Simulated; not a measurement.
# Sr2CuO2Cl2, PBE: a self-consistent calculation at fixed positions

Program: an electronic-structure code (development build), plane waves with its own PAW datasets. The cell is strained, with displaced atoms. It was generated, and needn't be a real material.

## Input

Lengths are in Å, energies in eV and positions fractional. Keys for the starting density, mixing and convergence are left out.

```yaml
crystal:
  lattice:
    - [-0.00846, 4.029636, -0.099923]
    - [3.964076, -0.00846, -0.137848]
    - [2.248615, 2.20689, -7.654597]
  atoms:
    - { symbol: Sr, position: [0.383775, 0.392817, 0.220434] }
    - { symbol: Sr, position: [0.595274, 0.612651, 0.785492] }
    - { symbol: Cu, position: [0.990224, 0.005876, 0.994881] }
    - { symbol: O, position: [0.513734, 0.007728, 0.993578] }
    - { symbol: O, position: [0.994727, 0.502981, 0.003902] }
    - { symbol: Cl, position: [0.186033, 0.171959, 0.633501] }
    - { symbol: Cl, position: [0.807815, 0.808133, 0.369904] }
kpoints:
  mp_grid: { grid: [5, 5, 3], shift: [0.5, 0.5, 0.0] }
magnetization:
  spin_polarized: false
scf:
  occupations: { method: fermi_dirac }
  lower_state_search: "off"
hamiltonian:
  pseudopotentials: { kind: paw }
  xc: pbe
basis:
  ecutwfc: 420
```

## Result

- Free energy: -17016.7863 eV per cell, -2430.9695 eV per atom (its zero depends on the PAW datasets)
- Energy extrapolated to zero smearing: -17016.7598 eV per cell
- Valence electrons: 65
- k-points at the start of the run: 38
- Spin: not polarised

Electrons near each atom are the smooth valence density's integral over a sphere (radii in Å: Sr 1.40, Cu 1.40, O 0.95, Cl 1.28). The spheres may overlap, only waves up to 11 Å⁻¹ are summed, and the values aren't ionic charges.

| Atom | Electrons |
|---|---|
| Sr 1 | 8.08 |
| Sr 2 | 8.12 |
| Cu 3 | 18.91 |
| O 4 | 5.67 |
| O 5 | 5.67 |
| Cl 6 | 6.28 |
| Cl 7 | 6.27 |

Long-wave Fourier components of the smooth valence density, as the integral over the cell of the density times exp(-iG·r), in electrons:

| h k l | d, Å | Re | Im |
|---|---|---|---|
| 0 0 1 | 7.514 | 24.6 | 0.71 |
| 1 0 1 | 3.939 | 10.7 | 1.36 |
| 0 1 1 | 3.895 | 10.2 | 0.64 |
| 1 0 0 | 3.840 | 9.95 | 1.04 |
| 0 1 0 | 3.761 | 10.5 | -0.34 |
| 0 0 2 | 3.757 | 14.4 | 1.59 |
| 1 0 2 | 3.219 | 12.1 | 1.96 |
| 0 1 2 | 3.218 | 12.1 | 0.32 |
| 1 0 -1 | 3.063 | 11.9 | 1.44 |
| 0 1 -1 | 3.003 | 12.0 | -1.93 |
| 1 -1 0 | 2.832 | 20.5 | 1.76 |
| 1 1 1 | 2.812 | 20.4 | 1.97 |
| 1 1 2 | 2.711 | 2.87 | 1.38 |
| 1 -1 -1 | 2.663 | 3.03 | 1.23 |

This state isn't known to be the ground state.
